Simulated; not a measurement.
# I2Sb2Se4Hf2, PBE: a self-consistent calculation at fixed positions

Program: an electronic-structure code (development build), plane waves with its own PAW datasets. The cell is a known structure type with other elements put in, then strained and with its atoms displaced. It was generated, and needn't be a real material.

## Input

Lengths are in Å, energies in eV and positions fractional. Keys for the starting density, mixing and convergence are left out.

```yaml
crystal:
  lattice:
    - [-0.074892, 4.092963, 0.01299]
    - [7.007155, -2.170058, -0.259212]
    - [0.617777, -0.036671, -10.290289]
  atoms:
    - { symbol: I, position: [0.371448, 0.667725, 0.890314] }
    - { symbol: I, position: [0.651854, 0.314704, 0.076843] }
    - { symbol: Sb, position: [0.183178, 0.576915, 0.3213] }
    - { symbol: Sb, position: [0.714871, 0.407662, 0.697134] }
    - { symbol: Se, position: [0.067804, 0.169643, 0.709096] }
    - { symbol: Se, position: [0.953097, 0.876004, 0.2832] }
    - { symbol: Se, position: [0.335472, 0.750703, 0.562366] }
    - { symbol: Se, position: [0.565261, 0.285495, 0.47988] }
    - { symbol: Hf, position: [0.990535, 0.962804, 0.511752] }
    - { symbol: Hf, position: [0.863256, 0.964813, 0.016223] }
kpoints:
  mp_grid: { grid: [5, 3, 2], shift: [0.0, 0.0, 0.5] }
magnetization:
  spin_polarized: false
scf:
  occupations: { method: fermi_dirac }
  lower_state_search: "off"
hamiltonian:
  pseudopotentials: { kind: paw }
  xc: pbe
basis:
  ecutwfc: 420
```

## Result

- Free energy: -81315.1344 eV per cell, -8131.5134 eV per atom (its zero depends on the PAW datasets)
- Energy extrapolated to zero smearing: -81314.9751 eV per cell
- Valence electrons: 180
- k-points at the start of the run: 15
- Spin: not polarised

Electrons near each atom are the smooth valence density's integral over a sphere (radii in Å: I 1.40, Sb 1.40, Se 1.40, Hf 1.40). The spheres may overlap, only waves up to 11 Å⁻¹ are summed, and the values aren't ionic charges.

| Atom | Electrons |
|---|---|
| I 1 | 15.09 |
| I 2 | 15.03 |
| Sb 3 | 12.90 |
| Sb 4 | 13.11 |
| Se 5 | 15.14 |
| Se 6 | 15.13 |
| Se 7 | 15.19 |
| Se 8 | 15.06 |
| Hf 9 | 24.12 |
| Hf 10 | 23.59 |

Long-wave Fourier components of the smooth valence density, as its integral over the cell times exp(-iG·r), in electrons:

| h k l | d, Å | Re | Im |
|---|---|---|---|
| 0 0 1 | 10.261 | -20.7 | 6.43 |
| 0 1 0 | 6.939 | 24.2 | 6.62 |
| 0 1 1 | 6.022 | 9.17 | -6.26 |
| 0 1 -1 | 5.508 | -15.3 | 4.18 |
| 0 0 2 | 5.130 | 35.4 | -11.0 |
| 0 1 2 | 4.329 | 8.61 | -6.57 |
| 1 -1 0 | 3.962 | 21.7 | 1.96 |
| 0 1 -2 | 3.948 | 54.1 | 15.4 |
| 1 0 0 | 3.887 | 24.7 | 10.6 |
| 1 -1 -1 | 3.736 | 12.3 | 21.2 |
| 1 0 1 | 3.662 | -2.25 | 12.2 |
| 1 -1 1 | 3.658 | -12.0 | 20.1 |
| 1 0 -1 | 3.608 | -14.9 | 30.7 |
| 0 2 0 | 3.469 | 1.09 | 23.1 |

This state isn't known to be the ground state.
